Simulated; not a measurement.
# ZrB12, a composed functional: a self-consistent calculation at fixed positions

Program: an electronic-structure code (development build), plane waves with its own PAW datasets. The cell matches entry 8100740 of the Crystallography Open Database, at 1.011 times its volume per atom.

## Input

Lengths are in Å, energies in eV and positions fractional. Keys for the starting density, mixing and convergence are left out.

```yaml
crystal:
  lattice:
    - [0.0, 3.71599456, 3.71599456]
    - [3.71599456, 0.0, 3.71599456]
    - [3.71599456, 3.71599456, 0.0]
  atoms:
    - { symbol: Zr, position: [0.0, 0.0, 0.0] }
    - { symbol: B, position: [0.83964, 0.5, 0.5] }
    - { symbol: B, position: [0.83964, 0.5, 0.16036] }
    - { symbol: B, position: [0.5, 0.83964, 0.16036] }
    - { symbol: B, position: [0.5, 0.83964, 0.5] }
    - { symbol: B, position: [0.16036, 0.5, 0.5] }
    - { symbol: B, position: [0.5, 0.16036, 0.5] }
    - { symbol: B, position: [0.5, 0.16036, 0.83964] }
    - { symbol: B, position: [0.16036, 0.5, 0.83964] }
    - { symbol: B, position: [0.16036, 0.83964, 0.5] }
    - { symbol: B, position: [0.5, 0.5, 0.83964] }
    - { symbol: B, position: [0.5, 0.5, 0.16036] }
    - { symbol: B, position: [0.83964, 0.16036, 0.5] }
kpoints:
  mp_grid: { grid: [4, 4, 4], shift: [0.0, 0.0, 0.0] }
magnetization:
  spin_polarized: false
scf:
  occupations: { method: gaussian, width: 0.0162 }
  lower_state_search: "off"
hamiltonian:
  pseudopotentials: { kind: paw }
  xc:
    exchange: { pbe: { weight: 1.0, kappa: 1.216, mu: 0.1389 } }
    correlation: pbe
basis:
  ecutwfc: 420
```

## Result

- Free energy: -5974.0011 eV per cell, -459.5385 eV per atom (its zero depends on the PAW datasets)
- Energy extrapolated to zero smearing: -5974.0004 eV per cell
- Valence electrons: 48
- k-points at the start of the run: 8
- Spin: not polarised

Electrons near each atom are the smooth valence density's integral over a sphere (radii in Å: Zr 1.40, B 1.15). The spheres may overlap, only waves up to 11 Å⁻¹ are summed, and the values aren't ionic charges.

| Atom | Electrons |
|---|---|
| Zr 1 | 9.97 |
| B 2 | 3.47 |
| B 3 | 3.47 |
| B 4 | 3.47 |
| B 5 | 3.47 |
| B 6 | 3.47 |
| B 7 | 3.47 |
| B 8 | 3.47 |
| B 9 | 3.47 |
| B 10 | 3.47 |
| B 11 | 3.47 |
| B 12 | 3.47 |
| B 13 | 3.47 |

Long-wave Fourier components of the smooth valence density, as its integral over the cell times exp(-iG·r), in electrons:

| h k l | d, Å | Re | Im |
|---|---|---|---|
| 0 1 0 | 4.291 | 2.40 | 0.00 |
| 1 0 0 | 4.291 | 2.40 | 0.00 |
| 1 1 1 | 4.291 | 2.40 | 0.00 |
| 0 0 1 | 4.291 | 2.40 | 0.00 |
| 0 1 1 | 3.716 | 6.65 | 0.00 |
| 1 0 1 | 3.716 | 6.65 | 0.00 |
| 1 1 0 | 3.716 | 6.65 | 0.00 |
| 1 1 2 | 2.628 | 1.41 | 0.00 |
| 1 2 1 | 2.628 | 1.41 | 0.00 |
| 1 -1 0 | 2.628 | 1.41 | 0.00 |
| 2 1 1 | 2.628 | 1.41 | 0.00 |
| 0 1 -1 | 2.628 | 1.41 | 0.00 |
| 1 0 -1 | 2.628 | 1.41 | 0.00 |
| 0 2 1 | 2.241 | 6.08 | 0.00 |

This state isn't known to be the ground state.
